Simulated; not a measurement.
# Ca2C2O5, r2SCAN: a self-consistent calculation at fixed positions

Program: an electronic-structure code (development build), plane waves with its own PAW datasets. The cell is a crystal's, with a point defect. It was generated, and needn't be a real material.

## Input

Lengths are in Å, energies in eV and positions fractional. Keys for the starting density, mixing and convergence are left out.

```yaml
crystal:
  lattice:
    - [2.520315, 4.453985, -0.094987]
    - [-2.323571, 4.340395, -0.029387]
    - [-0.142431, -3.015579, 5.861181]
  atoms:
    - { symbol: Ca, position: [0.997649, 0.999589, 0.000683] }
    - { symbol: Ca, position: [0.507683, 0.525899, 0.505978] }
    - { symbol: C, position: [0.238744, 0.248178, 0.753521] }
    - { symbol: C, position: [0.744263, 0.744183, 0.245456] }
    - { symbol: O, position: [0.479661, 0.017673, 0.743081] }
    - { symbol: O, position: [0.256405, 0.483433, 0.733942] }
    - { symbol: O, position: [0.011684, 0.23222, 0.744481] }
    - { symbol: O, position: [0.500619, 0.999386, 0.250492] }
    - { symbol: O, position: [0.973322, 0.805204, 0.268583] }
kpoints:
  mp_grid: { grid: [4, 5, 3], shift: [0.5, 0.0, 0.0] }
magnetization:
  spin_polarized: false
scf:
  occupations: { method: fermi_dirac }
  lower_state_search: "off"
hamiltonian:
  pseudopotentials: { kind: paw }
  xc: r2scan
total_charge: -1
basis:
  ecutwfc: 500
```

## Result

- Free energy: -6984.5497 eV per cell, -776.0611 eV per atom (its zero depends on the PAW datasets)
- Energy extrapolated to zero smearing: -6984.5016 eV per cell
- Valence electrons: 59
- k-points at the start of the run: 30
- Spin: not polarised

Electrons near each atom are the smooth valence density's integral over a sphere (radii in Å: Ca 1.40, C 1.06, O 0.95). The spheres may overlap, only waves up to 11 Å⁻¹ are summed, and the values aren't ionic charges.

| Atom | Electrons |
|---|---|
| Ca 1 | 8.49 |
| Ca 2 | 8.53 |
| C 3 | 7.21 |
| C 4 | 5.49 |
| O 5 | 6.30 |
| O 6 | 6.06 |
| O 7 | 6.21 |
| O 8 | 6.13 |
| O 9 | 6.00 |

Long-wave Fourier components of the smooth valence density, as its integral over the cell times exp(-iG·r), in electrons:

| h k l | d, Å | Re | Im |
|---|---|---|---|
| 0 0 1 | 5.816 | -1.50 | 5.62 |
| 1 1 -1 | 4.288 | -4.94 | 1.22 |
| 1 0 0 | 4.160 | -0.13 | -4.64 |
| 0 1 0 | 4.055 | 7.25 | 0.00 |
| 1 0 -1 | 3.930 | 0.59 | 0.44 |
| 1 1 0 | 3.880 | -1.37 | 3.07 |
| 0 1 -1 | 3.742 | -2.75 | 4.77 |
| 1 1 -2 | 3.139 | 25.0 | -5.13 |
| 0 1 1 | 3.024 | 25.1 | -6.63 |
| 1 0 1 | 3.015 | 21.2 | 0.12 |
| 0 0 2 | 2.908 | -15.1 | -1.07 |
| 1 0 -2 | 2.765 | 1.12 | 3.10 |
| 1 1 1 | 2.696 | 4.31 | -0.26 |
| 0 1 -2 | 2.662 | -4.83 | 0.80 |

This state isn't known to be the ground state.
